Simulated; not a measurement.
# Cd2Br5NCs2, r2SCAN: a self-consistent calculation at fixed positions

Program: an electronic-structure code (development build), plane waves with its own PAW datasets. The cell is a crystal's, with a point defect. It was generated, and needn't be a real material.

## Input

Lengths are in Å, energies in eV and positions fractional. Keys for the starting density, mixing and convergence are left out.

```yaml
crystal:
  lattice:
    - [3.350994, 5.539647, -0.050558]
    - [-3.416386, 5.577401, -0.157476]
    - [0.09189, -0.103226, 5.756523]
  atoms:
    - { symbol: Cd, position: [0.001323, 0.999883, 0.035193] }
    - { symbol: Cd, position: [0.007869, 0.981008, 0.442443] }
    - { symbol: Br, position: [0.197544, 0.656284, 0.224543] }
    - { symbol: Br, position: [0.39611, 0.790412, 0.74896] }
    - { symbol: Br, position: [0.184666, 0.195813, 0.241253] }
    - { symbol: Br, position: [0.782544, 0.376189, 0.765272] }
    - { symbol: Br, position: [0.558846, 0.180631, 0.235345] }
    - { symbol: "N", position: [0.820806, 0.841714, 0.780564] }
    - { symbol: Cs, position: [0.658959, 0.642691, 0.267637] }
    - { symbol: Cs, position: [0.372208, 0.32869, 0.761636] }
kpoints:
  mp_grid: { grid: [3, 3, 3], shift: [0.0, 0.5, 0.5] }
magnetization:
  spin_polarized: false
scf:
  occupations: { method: fermi_dirac, width: 0.0163 }
  lower_state_search: "off"
hamiltonian:
  pseudopotentials: { kind: paw }
  xc: r2scan
total_charge: 1
basis:
  ecutwfc: 500
```

## Result

- Free energy: -42263.5715 eV per cell, -4226.3571 eV per atom (its zero depends on the PAW datasets)
- Energy extrapolated to zero smearing: -42263.5684 eV per cell
- Valence electrons: 97
- k-points at the start of the run: 14
- Spin: not polarised

Electrons near each atom are the smooth valence density's integral over a sphere (radii in Å: Cd 1.40, Br 1.40, N 1.02, Cs 1.40). The spheres may overlap, only waves up to 11 Å⁻¹ are summed, and the values aren't ionic charges.

| Atom | Electrons |
|---|---|
| Cd 1 | 19.16 |
| Cd 2 | 19.07 |
| Br 3 | 6.58 |
| Br 4 | 6.16 |
| Br 5 | 6.41 |
| Br 6 | 6.16 |
| Br 7 | 6.28 |
| N 8 | 4.27 |
| Cs 9 | 6.77 |
| Cs 10 | 6.80 |

Long-wave Fourier components of the smooth valence density, as its integral over the cell times exp(-iG·r), in electrons:

| h k l | d, Å | Re | Im |
|---|---|---|---|
| 0 1 0 | 5.805 | 29.0 | 1.24 |
| 0 0 1 | 5.752 | 3.51 | -10.9 |
| 1 0 0 | 5.751 | 24.7 | -2.28 |
| 1 1 0 | 5.556 | 32.5 | 1.43 |
| 0 1 -1 | 4.183 | 1.00 | 6.95 |
| 1 0 1 | 4.083 | -3.23 | -9.50 |
| 1 1 -1 | 4.071 | 0.57 | 7.09 |
| 1 0 -1 | 4.051 | 5.44 | 10.1 |
| 0 1 1 | 3.995 | 0.70 | -11.0 |
| 1 1 1 | 3.925 | 0.96 | -5.55 |
| 1 -1 0 | 3.382 | 31.2 | -4.51 |
| 1 2 0 | 3.263 | 27.8 | 7.65 |
| 2 1 0 | 3.234 | 30.2 | -1.17 |
| 1 -1 1 | 2.956 | -1.45 | -5.30 |

This state isn't known to be the ground state.
